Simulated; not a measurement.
# B2N2, a composed functional: a self-consistent calculation at fixed positions

Program: an electronic-structure code (development build), plane waves with its own PAW datasets. The cell is a known structure type with other elements put in, at an estimated volume. It was generated, and needn't be a real material.

## Input

Lengths are in Å, energies in eV and positions fractional. Keys for the starting density, mixing and convergence are left out.

```yaml
crystal:
  lattice:
    - [2.674639, 0.0, 0.0]
    - [-1.33732, 2.316308, 0.0]
    - [0.0, 0.0, 4.355951]
  atoms:
    - { symbol: B, position: [0.6667, 0.3333, 0.5912] }
    - { symbol: B, position: [0.3334, 0.6667, 0.0912] }
    - { symbol: "N", position: [0.6667, 0.3333, 0.9688] }
    - { symbol: "N", position: [0.3334, 0.6667, 0.4688] }
kpoints:
  mp_grid: { grid: [8, 8, 4], shift: [0.0, 0.0, 0.0] }
magnetization:
  spin_polarized: false
scf:
  occupations: { method: fermi_dirac }
  lower_state_search: "off"
hamiltonian:
  pseudopotentials: { kind: paw }
  xc: { exchange: { slater: 0.68, rpbe: 0.32 }, correlation: pbe }
basis:
  ecutwfc: 420
```

## Result

- Free energy: -1050.1402 eV per cell, -262.5350 eV per atom (its zero depends on the PAW datasets)
- Energy extrapolated to zero smearing: -1050.1402 eV per cell
- Valence electrons: 16
- k-points at the start of the run: 63
- Spin: not polarised

Electrons near each atom are the smooth valence density's integral over a sphere (radii in Å: B 1.15, N 1.02). The spheres may overlap, only waves up to 11 Å⁻¹ are summed, and the values aren't ionic charges.

| Atom | Electrons |
|---|---|
| B 1 | 3.69 |
| B 2 | 3.69 |
| N 3 | 5.23 |
| N 4 | 5.23 |

Long-wave Fourier components of the smooth valence density, as its integral over the cell times exp(-iG·r), in electrons:

| h k l | d, Å | Re | Im |
|---|---|---|---|
| 0 1 0 | 2.316 | -3.39 | 0.00 |
| 1 0 0 | 2.316 | -3.39 | 0.00 |
| 1 -1 0 | 2.316 | -3.39 | 0.00 |
| 0 0 2 | 2.178 | 4.98 | 0.67 |
| 0 1 1 | 2.045 | 1.23 | -2.93 |
| 0 1 -1 | 2.045 | -1.23 | -2.93 |
| 1 0 1 | 2.045 | -1.23 | 2.93 |
| 1 0 -1 | 2.045 | 1.23 | 2.93 |
| 1 -1 1 | 2.045 | 1.23 | -2.93 |
| 1 -1 -1 | 2.045 | -1.23 | -2.93 |
| 0 1 2 | 1.587 | -1.20 | -0.33 |
| 0 1 -2 | 1.587 | -1.20 | 0.33 |
| 1 0 2 | 1.587 | -1.20 | -0.33 |
| 1 0 -2 | 1.587 | -1.20 | 0.33 |

This state isn't known to be the ground state.
